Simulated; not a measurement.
# S4Ag2Pd2, PBE: a self-consistent calculation at fixed positions

Program: an electronic-structure code (development build), plane waves with its own PAW datasets. The cell is a known structure type with other elements put in, at an estimated volume. It was generated, and needn't be a real material.

## Input

Lengths are in Å, energies in eV and positions fractional. Keys for the starting density, mixing and convergence are left out.

```yaml
crystal:
  lattice:
    - [4.26137, 3.56811, 0.0]
    - [4.26137, -3.56811, 0.0]
    - [0.0, 0.0, -5.420036]
  atoms:
    - { symbol: S, position: [0.683, 0.963, 0.722] }
    - { symbol: S, position: [0.317, 0.037, 0.222] }
    - { symbol: S, position: [0.963, 0.683, 0.278] }
    - { symbol: S, position: [0.037, 0.317, 0.778] }
    - { symbol: Ag, position: [0.5052, 0.5052, 0.0] }
    - { symbol: Ag, position: [0.4948, 0.4948, 0.5] }
    - { symbol: Pd, position: [0.2158, 0.7842, 0.75] }
    - { symbol: Pd, position: [0.7842, 0.2158, 0.25] }
kpoints:
  mp_grid: { grid: [4, 4, 4], shift: [0.0, 0.0, 0.0] }
magnetization:
  spin_polarized: false
scf:
  occupations: { method: fermi_dirac }
  lower_state_search: "off"
hamiltonian:
  pseudopotentials: { kind: paw }
  xc: pbe
basis:
  ecutwfc: 420
```

## Result

- Free energy: -32728.3578 eV per cell, -4091.0447 eV per atom (its zero depends on the PAW datasets)
- Energy extrapolated to zero smearing: -32728.1992 eV per cell
- Valence electrons: 98
- k-points at the start of the run: 21
- Spin: not polarised

Electrons near each atom are the smooth valence density's integral over a sphere (radii in Å: S 1.32, Ag 1.40, Pd 1.40). The spheres may overlap, only waves up to 11 Å⁻¹ are summed, and the values aren't ionic charges.

| Atom | Electrons |
|---|---|
| S 1 | 4.86 |
| S 2 | 4.86 |
| S 3 | 4.86 |
| S 4 | 4.86 |
| Ag 5 | 18.15 |
| Ag 6 | 18.15 |
| Pd 7 | 17.09 |
| Pd 8 | 17.09 |

Long-wave Fourier components of the smooth valence density, as its integral over the cell times exp(-iG·r), in electrons:

| h k l | d, Å | Re | Im |
|---|---|---|---|
| 0 1 0 | 5.471 | -21.3 | 0.00 |
| 1 0 0 | 5.471 | -21.3 | 0.00 |
| 1 1 0 | 4.261 | 49.5 | 0.00 |
| 0 1 1 | 3.851 | -21.8 | -0.45 |
| 0 1 -1 | 3.851 | 21.8 | -0.45 |
| 1 0 1 | 3.851 | 21.8 | -0.45 |
| 1 0 -1 | 3.851 | -21.8 | -0.45 |
| 1 -1 0 | 3.568 | 1.91 | 0.00 |
| 1 1 1 | 3.350 | 0.00 | -3.41 |
| 1 1 -1 | 3.350 | 0.00 | -3.41 |
| 1 -1 1 | 2.980 | -0.04 | 0.00 |
| 1 -1 -1 | 2.980 | 0.04 | 0.00 |
| 0 2 0 | 2.736 | 4.76 | 0.00 |
| 2 0 0 | 2.736 | 4.76 | 0.00 |

This state isn't known to be the ground state.
